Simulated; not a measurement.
# I4S4O2, a composed functional: a self-consistent calculation at fixed positions

Program: an electronic-structure code (development build), plane waves with its own PAW datasets. The cell is a known structure type with other elements put in, then strained and with its atoms displaced. It was generated, and needn't be a real material.

## Input

Lengths are in Å, energies in eV and positions fractional. Keys for the starting density, mixing and convergence are left out.

```yaml
crystal:
  lattice:
    - [-0.062443, 0.002461, 5.976442]
    - [6.821938, 0.051748, -0.071484]
    - [3.487412, 6.066914, -3.021501]
  atoms:
    - { symbol: I, position: [0.845481, 0.290731, 0.713496] }
    - { symbol: I, position: [0.138377, 0.665008, 0.331502] }
    - { symbol: I, position: [0.631976, 0.008522, 0.297276] }
    - { symbol: I, position: [0.347558, 0.984068, 0.7024] }
    - { symbol: S, position: [0.61338, 0.568406, 0.159858] }
    - { symbol: S, position: [0.438868, 0.406627, 0.830388] }
    - { symbol: S, position: [0.923246, 0.765506, 0.805993] }
    - { symbol: S, position: [0.082647, 0.249726, 0.174588] }
    - { symbol: O, position: [0.28, 0.509474, 0.006402] }
    - { symbol: O, position: [0.741478, 0.513172, 0.006004] }
kpoints:
  mp_grid: { grid: [4, 3, 3], shift: [0.0, 0.5, 0.5] }
magnetization:
  spin_polarized: false
scf:
  occupations: { method: gaussian, width: 0.2354 }
  lower_state_search: "off"
hamiltonian:
  pseudopotentials: { kind: paw }
  xc: { exchange: { pbe: 0.31, rpw86: 0.69 }, correlation: lda }
basis:
  ecutwfc: 420
```

## Result

- Free energy: -35300.8678 eV per cell, -3530.0868 eV per atom (its zero depends on the PAW datasets)
- Energy extrapolated to zero smearing: -35300.7417 eV per cell
- Valence electrons: 104
- k-points at the start of the run: 19
- Spin: not polarised

Electrons near each atom are the smooth valence density's integral over a sphere (radii in Å: I 1.40, S 1.32, O 0.95). The spheres may overlap, only waves up to 11 Å⁻¹ are summed, and the values aren't ionic charges.

| Atom | Electrons |
|---|---|
| I 1 | 14.96 |
| I 2 | 15.00 |
| I 3 | 14.96 |
| I 4 | 14.97 |
| S 5 | 5.26 |
| S 6 | 4.92 |
| S 7 | 4.89 |
| S 8 | 4.87 |
| O 9 | 5.42 |
| O 10 | 5.54 |

Long-wave Fourier components of the smooth valence density, as its integral over the cell times exp(-iG·r), in electrons:

| h k l | d, Å | Re | Im |
|---|---|---|---|
| 0 0 1 | 6.042 | 0.61 | 1.45 |
| 0 1 1 | 5.978 | -1.22 | 0.70 |
| 0 1 0 | 5.902 | -0.79 | -0.74 |
| 1 0 0 | 5.359 | -1.43 | 0.85 |
| 1 0 -1 | 5.354 | -3.21 | 2.80 |
| 1 -1 -1 | 4.542 | 3.31 | -0.67 |
| 1 1 0 | 4.449 | -0.33 | 1.04 |
| 1 -1 -2 | 3.647 | 27.1 | 4.90 |
| 1 -1 0 | 3.614 | -27.3 | -0.13 |
| 1 1 1 | 3.601 | 27.8 | 2.75 |
| 1 1 -1 | 3.564 | -24.3 | -9.96 |
| 0 1 2 | 3.491 | -34.1 | 2.40 |
| 0 1 -1 | 3.446 | -29.1 | -5.14 |
| 0 2 1 | 3.410 | -15.3 | -3.70 |

This state isn't known to be the ground state.
